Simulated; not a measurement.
# SrTiCl3, B3LYP: a self-consistent calculation at fixed positions

Program: an electronic-structure code (development build), plane waves with its own PAW datasets. The cell is a known structure type with other elements put in, then strained and with its atoms displaced. It was generated, and needn't be a real material.

## Input

Lengths are in Å, energies in eV and positions fractional. Keys for the starting density, mixing and convergence are left out.

```yaml
crystal:
  lattice:
    - [4.681307, 0.019477, 0.020837]
    - [0.019477, 4.72444, 0.010903]
    - [0.020837, 0.010903, 4.71173]
  atoms:
    - { symbol: Sr, position: [0.506237, 0.472801, 0.485782], spin: 0.0 }
    - { symbol: Ti, position: [0.019725, 0.027288, 0.97909], spin: 1.0 }
    - { symbol: Cl, position: [0.533987, 0.026978, 0.011723], spin: 0.0 }
    - { symbol: Cl, position: [0.004442, 0.503327, 0.991281], spin: 0.0 }
    - { symbol: Cl, position: [0.014751, 0.00099, 0.494441], spin: 0.0 }
kpoints:
  mp_grid: { grid: [4, 4, 4], shift: [0, 0, 0] }
magnetization:
  spin_polarized: true
scf:
  occupations: { method: fermi_dirac }
hamiltonian:
  pseudopotentials: { kind: paw }
  xc: b3lyp
basis:
  ecutwfc: 420
```

## Result

- Free energy: -9322.4383 eV per cell, -1864.4877 eV per atom (its zero depends on the PAW datasets)
- Energy extrapolated to zero smearing: -9322.4319 eV per cell
- Valence electrons: 43
- k-points at the start of the run: 36
- Spin: collinear
- Total spin moment of the cell: about 2.9 μB

Electrons near each atom are the smooth valence density's integral over a sphere (radii in Å: Sr 1.40, Ti 1.40, Cl 1.28). The spheres may overlap, only waves up to 11 Å⁻¹ are summed, and the values aren't ionic charges. The spin moments are the program's own, from other spheres that don't overlap.

| Atom | Electrons | Spin moment, μB |
|---|---|---|
| Sr 1 | 7.92 | 0.07 |
| Ti 2 | 11.58 | 1.63 |
| Cl 3 | 6.44 | 0.05 |
| Cl 4 | 6.43 | 0.05 |
| Cl 5 | 6.43 | 0.05 |

Long-wave Fourier components of the smooth valence density, as its integral over the cell times exp(-iG·r), in electrons:

| h k l | d, Å | Re | Im |
|---|---|---|---|
| 0 1 0 | 4.724 | 8.15 | -3.68 |
| 0 0 1 | 4.712 | 8.19 | 0.37 |
| 1 0 0 | 4.681 | 8.28 | -0.45 |
| 0 1 1 | 3.344 | 8.86 | -0.23 |
| 1 1 0 | 3.339 | 9.03 | -0.35 |
| 1 0 1 | 3.336 | 9.31 | 1.85 |
| 0 1 -1 | 3.329 | 8.72 | -1.92 |
| 1 -1 0 | 3.312 | 8.96 | -0.83 |
| 1 0 -1 | 3.306 | 8.83 | -1.96 |
| 1 1 1 | 2.737 | -6.07 | -0.49 |
| 1 -1 1 | 2.713 | -6.33 | 2.13 |
| 1 1 -1 | 2.712 | -6.70 | -1.41 |
| 1 -1 -1 | 2.705 | -6.03 | 1.08 |
| 0 2 0 | 2.362 | 15.5 | -1.83 |

This state isn't known to be the ground state.
